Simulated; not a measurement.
# Ir4Lu4Si4, a composed functional: a self-consistent calculation at fixed positions

Program: an electronic-structure code (development build), plane waves with its own PAW datasets. The cell matches entry 1535246 of the Crystallography Open Database, at 1.050 times its volume per atom.

## Input

Lengths are in Å, energies in eV and positions fractional. Keys for the starting density, mixing and convergence are left out.

```yaml
crystal:
  lattice:
    - [6.748349, 0.0, 0.0]
    - [0.0, 4.196375, 0.0]
    - [0.0, 0.0, 7.547174]
  atoms:
    - { symbol: Ir, position: [0.34135, 0.25, 0.43765] }
    - { symbol: Ir, position: [0.15865, 0.75, 0.93765] }
    - { symbol: Ir, position: [0.84135, 0.25, 0.06235] }
    - { symbol: Ir, position: [0.65865, 0.75, 0.56235] }
    - { symbol: Lu, position: [0.99114, 0.25, 0.6864] }
    - { symbol: Lu, position: [0.50886, 0.75, 0.1864] }
    - { symbol: Lu, position: [0.49114, 0.25, 0.8136] }
    - { symbol: Lu, position: [0.00886, 0.75, 0.3136] }
    - { symbol: Si, position: [0.206, 0.25, 0.1151] }
    - { symbol: Si, position: [0.294, 0.75, 0.6151] }
    - { symbol: Si, position: [0.706, 0.25, 0.3849] }
    - { symbol: Si, position: [0.794, 0.75, 0.8849] }
kpoints:
  mp_grid: { grid: [3, 4, 3], shift: [0.0, 0.0, 0.5] }
magnetization:
  spin_polarized: false
scf:
  occupations: { method: methfessel_paxton, width: 0.0444 }
  lower_state_search: "off"
hamiltonian:
  pseudopotentials: { kind: paw }
  xc: { exchange: rpw86, correlation: pbe }
basis:
  ecutwfc: 420
```

## Result

- Free energy: -109862.2396 eV per cell, -9155.1866 eV per atom (its zero depends on the PAW datasets)
- Energy extrapolated to zero smearing: -109862.2398 eV per cell
- Valence electrons: 184
- k-points at the start of the run: 12
- Spin: not polarised

Electrons near each atom are the smooth valence density's integral over a sphere (radii in Å: Ir 1.40, Lu 1.40, Si 1.40). The spheres may overlap, only waves up to 11 Å⁻¹ are summed, and the values aren't ionic charges.

| Atom | Electrons |
|---|---|
| Ir 1 | 16.06 |
| Ir 2 | 16.06 |
| Ir 3 | 16.06 |
| Ir 4 | 16.06 |
| Lu 5 | 22.96 |
| Lu 6 | 22.96 |
| Lu 7 | 22.96 |
| Lu 8 | 22.96 |
| Si 9 | 3.69 |
| Si 10 | 3.69 |
| Si 11 | 3.69 |
| Si 12 | 3.69 |

Long-wave Fourier components of the smooth valence density, as its integral over the cell times exp(-iG·r), in electrons:

| h k l | d, Å | Re | Im |
|---|---|---|---|
| 1 0 1 | 5.031 | -3.17 | 0.00 |
| 1 0 -1 | 5.031 | -3.17 | 0.00 |
| 0 0 2 | 3.774 | -19.0 | 0.00 |
| 0 1 1 | 3.668 | 47.6 | 0.00 |
| 0 1 -1 | 3.668 | -47.6 | 0.00 |
| 2 0 0 | 3.374 | 49.5 | 0.00 |
| 1 0 2 | 3.294 | 23.3 | 0.00 |
| 1 0 -2 | 3.294 | -23.3 | 0.00 |
| 1 1 1 | 3.222 | 27.8 | 0.00 |
| 1 1 -1 | 3.222 | 27.8 | 0.00 |
| 1 -1 1 | 3.222 | -27.8 | 0.00 |
| 1 -1 -1 | 3.222 | -27.8 | 0.00 |
| 2 0 1 | 3.080 | 5.40 | 0.00 |
| 2 0 -1 | 3.080 | -5.40 | 0.00 |

This state isn't known to be the ground state.
